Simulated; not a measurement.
# O4Li2Cr2, r2SCAN: a self-consistent calculation at fixed positions

Program: an electronic-structure code (development build), plane waves with its own PAW datasets. The cell is a slab in vacuum. It was generated, and needn't be a real material.

## Input

Lengths are in Å, energies in eV and positions fractional. Keys for the starting density, mixing and convergence are left out.

```yaml
crystal:
  lattice:
    - [2.923138, 0.0, 0.0]
    - [-1.458237, 4.921127, 0.0]
    - [0.0, 0.0, 21.37139339]
  atoms:
    - { symbol: O, position: [0.299059, 0.709062, 0.39772793] }
    - { symbol: O, position: [0.751769, 0.627355, 0.51639921] }
    - { symbol: O, position: [0.050445, 0.211009, 0.45452803] }
    - { symbol: O, position: [0.507725, 0.139886, 0.57217531] }
    - { symbol: Li, position: [0.421732, 0.922211, 0.48610693] }
    - { symbol: Li, position: [0.862659, 0.843134, 0.60227207] }
    - { symbol: Cr, position: [0.663065, 0.471521, 0.42323661], spin: 3.0 }
    - { symbol: Cr, position: [0.133591, 0.382844, 0.54628388], spin: 3.0 }
kpoints:
  mp_grid: { grid: [6, 4, 1], shift: [0.0, 0.0, 0.0] }
magnetization:
  spin_polarized: true
scf:
  occupations: { method: fermi_dirac, width: 0.0108 }
hamiltonian:
  pseudopotentials: { kind: paw }
  xc: r2scan
efield:
  axis: 3
  dipole_correction: true
basis:
  ecutwfc: 500
```

## Result

- Free energy: -9454.0596 eV per cell, -1181.7575 eV per atom (its zero depends on the PAW datasets)
- Energy extrapolated to zero smearing: -9454.0596 eV per cell
- Valence electrons: 58
- k-points at the start of the run: 14
- Spin: collinear
- Total spin moment of the cell: about 6.0 μB

Electrons near each atom are the smooth valence density's integral over a sphere (radii in Å: O 0.95, Li 1.40, Cr 1.40). The spheres may overlap, only waves up to 11 Å⁻¹ are summed, and the values aren't ionic charges. The spin moments are the program's own, from other spheres that don't overlap.

| Atom | Electrons | Spin moment, μB |
|---|---|---|
| O 1 | 5.62 | -0.08 |
| O 2 | 5.74 | -0.01 |
| O 3 | 5.66 | -0.11 |
| O 4 | 5.71 | 0.03 |
| Li 5 | 3.21 | 0.00 |
| Li 6 | 2.75 | 0.01 |
| Cr 7 | 13.60 | 2.28 |
| Cr 8 | 13.80 | 2.53 |

Long-wave Fourier components of the smooth valence density, as the integral over the cell of the density times exp(-iG·r), in electrons:

| h k l | d, Å | Re | Im |
|---|---|---|---|
| 0 0 1 | 21.371 | -52.7 | -3.04 |
| 0 0 2 | 10.686 | 38.5 | 4.47 |
| 0 0 3 | 7.124 | -20.0 | -3.40 |
| 0 0 4 | 5.343 | 2.25 | 0.04 |
| 0 1 0 | 4.921 | -16.9 | -7.16 |
| 0 1 1 | 4.796 | 19.1 | 12.3 |
| 0 1 -1 | 4.796 | 12.0 | 2.46 |
| 0 1 2 | 4.470 | -17.6 | -15.4 |
| 0 1 -2 | 4.470 | -5.91 | 0.22 |
| 0 0 5 | 4.274 | 10.5 | 4.43 |
| 0 1 3 | 4.049 | 12.7 | 14.3 |
| 0 1 -3 | 4.049 | 0.48 | -0.56 |
| 0 1 4 | 3.620 | -5.68 | -8.26 |
| 0 1 -4 | 3.620 | 3.26 | -0.65 |

This state isn't known to be the ground state.
